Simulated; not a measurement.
# Li2GeTeF6, PBE: a self-consistent calculation at fixed positions

Program: an electronic-structure code (development build), plane waves with its own PAW datasets. The cell is a known structure type with other elements put in, then strained and with its atoms displaced. It was generated, and needn't be a real material.

## Input

Lengths are in Å, energies in eV and positions fractional. Keys for the starting density, mixing and convergence are left out.

```yaml
crystal:
  lattice:
    - [2.647546, 4.62106, -0.021026]
    - [-2.715084, 4.660053, -0.081447]
    - [0.080301, -3.15029, 4.919946]
  atoms:
    - { symbol: Li, position: [0.316803, 0.269366, 0.901421] }
    - { symbol: Li, position: [0.036081, 0.064113, 0.116832] }
    - { symbol: Ge, position: [0.501597, 0.494675, 0.538839] }
    - { symbol: Te, position: [0.820475, 0.82125, 0.454079] }
    - { symbol: F, position: [0.868177, 0.615663, 0.720037] }
    - { symbol: F, position: [0.202174, 0.910253, 0.690561] }
    - { symbol: F, position: [0.600252, 0.264959, 0.700093] }
    - { symbol: F, position: [0.076667, 0.403878, 0.254486] }
    - { symbol: F, position: [0.662454, 0.181234, 0.333921] }
    - { symbol: F, position: [0.462126, 0.713418, 0.279175] }
kpoints:
  mp_grid: { grid: [4, 4, 4], shift: [0.5, 0.5, 0.5] }
magnetization:
  spin_polarized: false
scf:
  occupations: { method: fermi_dirac, width: 0.041 }
  lower_state_search: "off"
hamiltonian:
  pseudopotentials: { kind: paw }
  xc: pbe
basis:
  ecutwfc: 420
```

## Result

- Free energy: -16527.8901 eV per cell, -1652.7890 eV per atom (its zero depends on the PAW datasets)
- Energy extrapolated to zero smearing: -16527.8901 eV per cell
- Valence electrons: 78
- k-points at the start of the run: 32
- Spin: not polarised

Electrons near each atom are the smooth valence density's integral over a sphere (radii in Å: Li 1.40, Ge 1.40, Te 1.40, F 0.96). The spheres may overlap, only waves up to 11 Å⁻¹ are summed, and the values aren't ionic charges.

| Atom | Electrons |
|---|---|
| Li 1 | 2.66 |
| Li 2 | 3.38 |
| Ge 3 | 15.39 |
| Te 4 | 14.73 |
| F 5 | 6.75 |
| F 6 | 6.82 |
| F 7 | 6.92 |
| F 8 | 6.81 |
| F 9 | 7.00 |
| F 10 | 6.80 |

Long-wave Fourier components of the smooth valence density, as its integral over the cell times exp(-iG·r), in electrons:

| h k l | d, Å | Re | Im |
|---|---|---|---|
| 0 0 1 | 4.884 | -29.8 | -0.79 |
| 1 1 -1 | 4.452 | -7.34 | -16.1 |
| 1 0 0 | 4.412 | -7.61 | 11.7 |
| 0 1 0 | 4.410 | -8.40 | 5.97 |
| 0 1 -1 | 3.995 | 5.37 | -8.61 |
| 1 0 -1 | 3.889 | 7.92 | -11.9 |
| 1 1 0 | 3.880 | 6.23 | 7.66 |
| 1 1 -2 | 2.907 | 12.0 | 18.8 |
| 1 0 1 | 2.881 | 9.56 | -12.4 |
| 0 1 1 | 2.840 | 4.65 | -8.92 |
| 1 2 -1 | 2.696 | 0.31 | 3.58 |
| 1 -1 0 | 2.681 | 9.53 | -5.71 |
| 2 1 -1 | 2.663 | 11.5 | 0.81 |
| 0 1 -2 | 2.518 | 0.51 | 0.51 |

This state isn't known to be the ground state.
